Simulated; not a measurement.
# Ba3Si2Al2Ca4As2, r2SCAN: a self-consistent calculation at fixed positions

Program: an electronic-structure code (development build), plane waves with its own PAW datasets. The cell is a stack of two films. It was generated, and needn't be a real material.

## Input

Lengths are in Å, energies in eV and positions fractional. Keys for the starting density, mixing and convergence are left out.

```yaml
crystal:
  lattice:
    - [4.35193, 0.060884, 0.066168]
    - [-0.066928, -4.822514, -0.053445]
    - [0.273602, 0.201036, 17.982526]
  atoms:
    - { symbol: Ba, position: [0.593409, 0.617863, 0.429048] }
    - { symbol: Si, position: [0.595521, 0.138452, 0.281522] }
    - { symbol: Si, position: [0.086939, 0.601209, 0.036692] }
    - { symbol: Al, position: [0.112735, 0.118829, 0.36414] }
    - { symbol: Al, position: [0.088285, 0.143532, 0.494797] }
    - { symbol: Ba, position: [0.589797, 0.128034, 0.099888] }
    - { symbol: Ba, position: [0.09457, 0.633224, 0.232061] }
    - { symbol: Ca, position: [0.528805, 0.520418, 0.91134] }
    - { symbol: Ca, position: [0.016603, 0.034176, 0.911698] }
    - { symbol: Ca, position: [0.502979, 0.036054, 0.625706] }
    - { symbol: Ca, position: [0.997288, 0.53857, 0.758553] }
    - { symbol: As, position: [0.481035, 0.986507, 0.794034] }
    - { symbol: As, position: [0.003883, 0.508296, 0.598664] }
kpoints:
  mp_grid: { grid: [4, 4, 1], shift: [0.0, 0.5, 0.5] }
magnetization:
  spin_polarized: false
scf:
  occupations: { method: fermi_dirac, width: 0.0291 }
  lower_state_search: "off"
hamiltonian:
  pseudopotentials: { kind: paw }
  xc: r2scan
basis:
  ecutwfc: 500
```

## Result

- Free energy: -37275.1204 eV per cell, -2867.3170 eV per atom (its zero depends on the PAW datasets)
- Energy extrapolated to zero smearing: -37275.1060 eV per cell
- Valence electrons: 114
- k-points at the start of the run: 8
- Spin: not polarised

Electrons near each atom are the smooth valence density's integral over a sphere (radii in Å: Ba 1.40, Si 1.40, Al 1.40, Ca 1.40, As 1.40). The spheres may overlap, only waves up to 11 Å⁻¹ are summed, and the values aren't ionic charges.

| Atom | Electrons |
|---|---|
| Ba 1 | 7.41 |
| Si 2 | 3.23 |
| Si 3 | 3.10 |
| Al 4 | 2.17 |
| Al 5 | 2.07 |
| Ba 6 | 7.39 |
| Ba 7 | 7.41 |
| Ca 8 | 8.50 |
| Ca 9 | 8.49 |
| Ca 10 | 8.35 |
| Ca 11 | 8.39 |
| As 12 | 14.11 |
| As 13 | 14.06 |

Long-wave Fourier components of the smooth valence density, as its integral over the cell times exp(-iG·r), in electrons:

| h k l | d, Å | Re | Im |
|---|---|---|---|
| 0 0 1 | 17.973 | 0.64 | 23.5 |
| 0 0 2 | 8.987 | -6.70 | 1.38 |
| 0 0 3 | 5.991 | -5.62 | 9.94 |
| 0 1 0 | 4.820 | -2.93 | 2.86 |
| 0 1 -1 | 4.681 | 11.4 | -6.51 |
| 0 1 1 | 4.631 | 10.6 | 1.76 |
| 0 0 4 | 4.493 | -10.7 | -7.81 |
| 1 0 0 | 4.349 | -2.32 | 0.39 |
| 0 1 -2 | 4.287 | -2.90 | -10.2 |
| 1 0 1 | 4.256 | -4.90 | -2.36 |
| 0 1 2 | 4.210 | -12.4 | 2.98 |
| 1 0 -1 | 4.199 | -7.70 | 0.98 |
| 1 0 2 | 3.962 | 2.95 | -6.29 |
| 1 0 -2 | 3.870 | 3.24 | 14.1 |

This state isn't known to be the ground state.
